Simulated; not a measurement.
# CdCl2, PBE: a self-consistent calculation at fixed positions

Program: an electronic-structure code (development build), plane waves with its own PAW datasets. The cell is strained, with displaced atoms. It was generated, and needn't be a real material.

## Input

Lengths are in Å, energies in eV and positions fractional. Keys for the starting density, mixing and convergence are left out.

```yaml
crystal:
  lattice:
    - [1.116858, -3.500809, -0.023715]
    - [-0.015833, 1.909164, -3.199114]
    - [6.020475, 0.059167, 0.066664]
  atoms:
    - { symbol: Cd, position: [0.002712, 0.002232, 0.001649] }
    - { symbol: Cl, position: [0.499097, 0.749305, 0.740832] }
    - { symbol: Cl, position: [0.514548, 0.256161, 0.256416] }
kpoints:
  mp_grid: { grid: [6, 6, 3], shift: [0.0, 0.5, 0.5] }
magnetization:
  spin_polarized: false
scf:
  occupations: { method: fermi_dirac }
  lower_state_search: "off"
hamiltonian:
  pseudopotentials: { kind: paw }
  xc: pbe
basis:
  ecutwfc: 420
```

## Result

- Free energy: -10416.5605 eV per cell, -3472.1868 eV per atom (its zero depends on the PAW datasets)
- Energy extrapolated to zero smearing: -10416.5605 eV per cell
- Valence electrons: 34
- k-points at the start of the run: 54
- Spin: not polarised

Electrons near each atom are the smooth valence density's integral over a sphere (radii in Å: Cd 1.40, Cl 1.28). The spheres may overlap, only waves up to 11 Å⁻¹ are summed, and the values aren't ionic charges.

| Atom | Electrons |
|---|---|
| Cd 1 | 18.68 |
| Cl 2 | 6.24 |
| Cl 3 | 6.25 |

Long-wave Fourier components of the smooth valence density, as its integral over the cell times exp(-iG·r), in electrons:

| h k l | d, Å | Re | Im |
|---|---|---|---|
| 0 0 1 | 5.680 | 16.9 | -0.18 |
| 0 1 0 | 3.218 | 13.8 | -0.19 |
| 1 0 1 | 3.144 | 14.5 | -0.40 |
| 1 -1 0 | 3.131 | 13.6 | -0.04 |
| 1 0 0 | 3.034 | 6.41 | 0.08 |
| 0 1 1 | 3.014 | 6.40 | -0.27 |
| 1 -1 1 | 2.988 | 6.43 | -0.06 |
| 0 0 2 | 2.840 | 6.54 | -0.38 |
| 0 1 -1 | 2.626 | 17.9 | -0.19 |
| 1 -1 -1 | 2.548 | 17.3 | -0.09 |
| 1 0 2 | 2.535 | 17.1 | -0.58 |
| 1 0 -1 | 2.369 | 11.1 | -0.07 |
| 1 -1 2 | 2.331 | 11.5 | -0.26 |
| 0 1 2 | 2.322 | 11.4 | -0.38 |

This state isn't known to be the ground state.
